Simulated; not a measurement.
# AlS8Mo4, PBE: a self-consistent calculation at fixed positions

Program: an electronic-structure code (development build), plane waves with its own PAW datasets. The cell is strained, with displaced atoms. It was generated, and needn't be a real material.

## Input

Lengths are in Å, energies in eV and positions fractional. Keys for the starting density, mixing and convergence are left out.

```yaml
crystal:
  lattice:
    - [0.025165, 4.81111, 4.811084]
    - [4.764326, -0.004748, 4.840998]
    - [4.695466, 4.772163, 0.064112]
  atoms:
    - { symbol: Al, position: [0.989914, 0.988043, 0.028536] }
    - { symbol: S, position: [0.651243, 0.687026, 0.610957] }
    - { symbol: S, position: [0.109132, 0.620564, 0.582375] }
    - { symbol: S, position: [0.648619, 0.62035, 0.067931] }
    - { symbol: S, position: [0.671014, 0.062532, 0.589754] }
    - { symbol: S, position: [0.093706, 0.145429, 0.142352] }
    - { symbol: S, position: [0.601219, 0.118906, 0.138149] }
    - { symbol: S, position: [0.109198, 0.141006, 0.611032] }
    - { symbol: S, position: [0.105347, 0.63575, 0.114847] }
    - { symbol: Mo, position: [0.453834, 0.406707, 0.365016] }
    - { symbol: Mo, position: [0.8075, 0.368211, 0.415199] }
    - { symbol: Mo, position: [0.424837, 0.389348, 0.835459] }
    - { symbol: Mo, position: [0.352299, 0.870595, 0.418256] }
kpoints:
  mp_grid: { grid: [4, 3, 4], shift: [0.0, 0.0, 0.0] }
magnetization:
  spin_polarized: false
scf:
  occupations: { method: fermi_dirac }
  lower_state_search: "off"
hamiltonian:
  pseudopotentials: { kind: paw }
  xc: pbe
basis:
  ecutwfc: 420
```

## Result

- Free energy: -27581.5447 eV per cell, -2121.6573 eV per atom (its zero depends on the PAW datasets)
- Energy extrapolated to zero smearing: -27581.4471 eV per cell
- Valence electrons: 107
- k-points at the start of the run: 26
- Spin: not polarised

Electrons near each atom are the smooth valence density's integral over a sphere (radii in Å: Al 1.40, S 1.32, Mo 1.40). The spheres may overlap, only waves up to 11 Å⁻¹ are summed, and the values aren't ionic charges.

| Atom | Electrons |
|---|---|
| Al 1 | 3.26 |
| S 2 | 5.42 |
| S 3 | 5.51 |
| S 4 | 5.69 |
| S 5 | 5.65 |
| S 6 | 5.66 |
| S 7 | 5.74 |
| S 8 | 5.69 |
| S 9 | 5.60 |
| Mo 10 | 13.42 |
| Mo 11 | 13.13 |
| Mo 12 | 12.62 |
| Mo 13 | 12.90 |

Long-wave Fourier components of the smooth valence density, as its integral over the cell times exp(-iG·r), in electrons:

| h k l | d, Å | Re | Im |
|---|---|---|---|
| 0 1 0 | 5.546 | -14.6 | -11.7 |
| 1 1 1 | 5.538 | -16.7 | 9.68 |
| 1 0 0 | 5.499 | -18.9 | -3.76 |
| 0 0 1 | 5.439 | -21.2 | -11.8 |
| 1 0 1 | 4.794 | 5.74 | -1.45 |
| 1 1 0 | 4.793 | 15.0 | -1.31 |
| 0 1 1 | 4.716 | -0.84 | -0.56 |
| 2 1 1 | 3.402 | 7.45 | -0.11 |
| 1 2 1 | 3.396 | 4.38 | 10.5 |
| 1 -1 0 | 3.378 | 1.14 | -6.21 |
| 0 1 -1 | 3.377 | 0.73 | 0.52 |
| 1 1 2 | 3.346 | 1.14 | 3.65 |
| 1 0 -1 | 3.329 | 1.83 | -1.60 |
| 2 2 1 | 2.905 | 3.10 | 7.83 |

This state isn't known to be the ground state.
